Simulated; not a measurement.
# B2N4Li6, PBEsol: a self-consistent calculation at fixed positions

Program: an electronic-structure code (development build), plane waves with its own PAW datasets. The cell is a known structure type with other elements put in, at an estimated volume, with no exact symmetry. It was generated, and needn't be a real material.

## Input

Lengths are in Å, energies in eV and positions fractional. Keys for the starting density, mixing and convergence are left out.

```yaml
crystal:
  lattice:
    - [4.83487888, 0.00909432, 0.01235848]
    - [0.00909432, 4.89718426, 0.01237972]
    - [0.01399663, 0.01402091, 5.42878187]
  atoms:
    - { symbol: B, position: [0.017595, 0.993659, 0.005065] }
    - { symbol: B, position: [0.499458, 0.472058, 0.489156] }
    - { symbol: "N", position: [0.310758, 0.288193, 0.520631] }
    - { symbol: "N", position: [0.194228, 0.794825, 0.0] }
    - { symbol: "N", position: [0.71201, 0.703956, 0.513843] }
    - { symbol: "N", position: [0.796314, 0.208321, 0.006988] }
    - { symbol: Li, position: [0.982967, 0.493708, 0.228086] }
    - { symbol: Li, position: [0.993451, 0.508275, 0.752843] }
    - { symbol: Li, position: [0.500892, 0.021334, 0.25444] }
    - { symbol: Li, position: [0.499427, 0.987418, 0.767054] }
    - { symbol: Li, position: [0.005151, 0.018061, 0.497971] }
    - { symbol: Li, position: [0.512167, 0.490114, 0.989405] }
kpoints:
  mp_grid: { grid: [4, 4, 4], shift: [0.0, 0.5, 0.5] }
magnetization:
  spin_polarized: false
scf:
  occupations: { method: fermi_dirac, width: 0.1291 }
  lower_state_search: "off"
hamiltonian:
  pseudopotentials: { kind: paw }
  xc: pbesol
basis:
  ecutwfc: 420
```

## Result

- Free energy: -3045.9606 eV per cell, -253.8301 eV per atom (its zero depends on the PAW datasets)
- Energy extrapolated to zero smearing: -3045.9606 eV per cell
- Valence electrons: 44
- k-points at the start of the run: 32
- Spin: not polarised

Electrons near each atom are the smooth valence density's integral over a sphere (radii in Å: B 1.15, N 1.02, Li 1.40). The spheres may overlap, only waves up to 11 Å⁻¹ are summed, and the values aren't ionic charges.

| Atom | Electrons |
|---|---|
| B 1 | 4.10 |
| B 2 | 3.99 |
| N 3 | 5.12 |
| N 4 | 5.11 |
| N 5 | 4.82 |
| N 6 | 4.91 |
| Li 7 | 3.04 |
| Li 8 | 3.06 |
| Li 9 | 2.99 |
| Li 10 | 3.04 |
| Li 11 | 2.94 |
| Li 12 | 2.99 |

Long-wave Fourier components of the smooth valence density, as its integral over the cell times exp(-iG·r), in electrons:

| h k l | d, Å | Re | Im |
|---|---|---|---|
| 0 0 1 | 5.429 | 0.59 | 0.72 |
| 0 1 0 | 4.897 | 0.05 | -0.85 |
| 1 0 0 | 4.835 | 0.07 | 0.57 |
| 0 1 1 | 3.646 | 2.62 | 0.08 |
| 0 1 -1 | 3.627 | 3.86 | 0.89 |
| 1 0 1 | 3.620 | 4.73 | -0.42 |
| 1 0 -1 | 3.601 | 3.79 | 0.40 |
| 1 1 0 | 3.447 | 0.10 | 0.15 |
| 1 -1 0 | 3.434 | 0.05 | -2.07 |
| 1 1 1 | 2.920 | 12.4 | -1.11 |
| 1 -1 1 | 2.902 | -13.1 | 0.85 |
| 1 -1 -1 | 2.902 | -12.8 | -0.81 |
| 1 1 -1 | 2.900 | 12.2 | 0.53 |
| 0 0 2 | 2.714 | 11.1 | -1.23 |

This state isn't known to be the ground state.
